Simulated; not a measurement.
# Ge2ThRu2, a composed functional: a self-consistent calculation at fixed positions

Program: an electronic-structure code (development build), plane waves with its own PAW datasets. The cell matches entry 1539361 of the Crystallography Open Database, at 1.001 times its volume per atom.

## Input

Lengths are in Å, energies in eV and positions fractional. Keys for the starting density, mixing and convergence are left out.

```yaml
crystal:
  lattice:
    - [0.0, 4.265843, 0.0]
    - [4.265843, 0.0, 0.0]
    - [2.132922, 2.132922, -4.973149]
  atoms:
    - { symbol: Ge, position: [0.375, 0.375, 0.25] }
    - { symbol: Ge, position: [0.625, 0.625, 0.75] }
    - { symbol: Th, position: [0.0, 0.0, 0.0] }
    - { symbol: Ru, position: [0.75, 0.25, 0.5] }
    - { symbol: Ru, position: [0.25, 0.75, 0.5] }
kpoints:
  mp_grid: { grid: [5, 5, 4], shift: [0.0, 0.0, 0.0] }
magnetization:
  spin_polarized: false
scf:
  occupations: { method: gaussian, width: 0.0592 }
  lower_state_search: "off"
hamiltonian:
  pseudopotentials: { kind: paw }
  xc:
    exchange: { pbe: { weight: 1.0, kappa: 1.151, mu: 0.1275 } }
    correlation: lda
basis:
  ecutwfc: 420
```

## Result

- Free energy: -33456.3960 eV per cell, -6691.2792 eV per atom (its zero depends on the PAW datasets)
- Energy extrapolated to zero smearing: -33456.3937 eV per cell
- Valence electrons: 72
- k-points at the start of the run: 33
- Spin: not polarised

Electrons near each atom are the smooth valence density's integral over a sphere (radii in Å: Ge 1.40, Th 1.40, Ru 1.40). The spheres may overlap, only waves up to 11 Å⁻¹ are summed, and the values aren't ionic charges.

| Atom | Electrons |
|---|---|
| Ge 1 | 13.52 |
| Ge 2 | 13.52 |
| Th 3 | 8.51 |
| Ru 4 | 15.41 |
| Ru 5 | 15.41 |

Long-wave Fourier components of the smooth valence density, as its integral over the cell times exp(-iG·r), in electrons:

| h k l | d, Å | Re | Im |
|---|---|---|---|
| 0 0 1 | 4.973 | -18.8 | 0.00 |
| 0 1 0 | 3.921 | -9.69 | 0.00 |
| 0 1 1 | 3.921 | -9.69 | 0.00 |
| 1 0 0 | 3.921 | -9.69 | 0.00 |
| 1 0 1 | 3.921 | -9.69 | 0.00 |
| 1 1 1 | 3.016 | 3.75 | 0.00 |
| 1 -1 0 | 3.016 | 3.74 | 0.00 |
| 0 1 -1 | 2.618 | 15.4 | 0.00 |
| 1 0 -1 | 2.618 | 15.4 | 0.00 |
| 0 1 2 | 2.618 | 15.4 | 0.00 |
| 1 0 2 | 2.618 | 15.4 | 0.00 |
| 1 -1 -1 | 2.579 | 19.2 | 0.00 |
| 1 1 0 | 2.579 | 19.2 | 0.00 |
| 1 -1 1 | 2.579 | 19.2 | 0.00 |

This state isn't known to be the ground state.
